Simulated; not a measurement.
# STh, revPBE: a self-consistent calculation at fixed positions

Program: an electronic-structure code (development build), plane waves with its own PAW datasets. The cell is a known structure type with other elements put in, at an estimated volume. It was generated, and needn't be a real material.

## Input

Lengths are in Å, energies in eV and positions fractional. Keys for the starting density, mixing and convergence are left out.

```yaml
crystal:
  lattice:
    - [0.0, 2.902723, 2.902723]
    - [2.902723, 0.0, 2.902723]
    - [2.902723, 2.902723, 0.0]
  atoms:
    - { symbol: S, position: [0.5, 0.5, 0.5] }
    - { symbol: Th, position: [0.0, 0.0, 0.0] }
kpoints:
  mp_grid: { grid: [5, 5, 5], shift: [0.0, 0.0, 0.0] }
magnetization:
  spin_polarized: false
scf:
  occupations: { method: fermi_dirac }
  lower_state_search: "off"
hamiltonian:
  pseudopotentials: { kind: paw }
  xc: revpbe
basis:
  ecutwfc: 420
```

## Result

- Free energy: -14154.7400 eV per cell, -7077.3700 eV per atom (its zero depends on the PAW datasets)
- Energy extrapolated to zero smearing: -14154.7046 eV per cell
- Valence electrons: 18
- k-points at the start of the run: 10
- Spin: not polarised

Electrons near each atom are the smooth valence density's integral over a sphere (radii in Å: S 1.32, Th 1.40). The spheres may overlap, only waves up to 11 Å⁻¹ are summed, and the values aren't ionic charges.

| Atom | Electrons |
|---|---|
| S 1 | 5.52 |
| Th 2 | 8.58 |

Long-wave Fourier components of the smooth valence density, as its integral over the cell times exp(-iG·r), in electrons:

| h k l | d, Å | Re | Im |
|---|---|---|---|
| 0 0 1 | 3.352 | 1.57 | 0.00 |
| 0 1 0 | 3.352 | 1.57 | 0.00 |
| 1 0 0 | 3.352 | 1.57 | 0.00 |
| 1 1 1 | 3.352 | 1.57 | 0.00 |
| 0 1 1 | 2.903 | 6.01 | 0.00 |
| 1 0 1 | 2.903 | 6.01 | 0.00 |
| 1 1 0 | 2.903 | 6.01 | 0.00 |
| 0 1 -1 | 2.053 | 2.12 | 0.00 |
| 1 0 -1 | 2.053 | 2.12 | 0.00 |
| 1 1 2 | 2.053 | 2.12 | 0.00 |
| 1 2 1 | 2.053 | 2.12 | 0.00 |
| 1 -1 0 | 2.053 | 2.12 | 0.00 |
| 2 1 1 | 2.053 | 2.12 | 0.00 |
| 1 1 -1 | 1.750 | 0.10 | 0.00 |

This state isn't known to be the ground state.
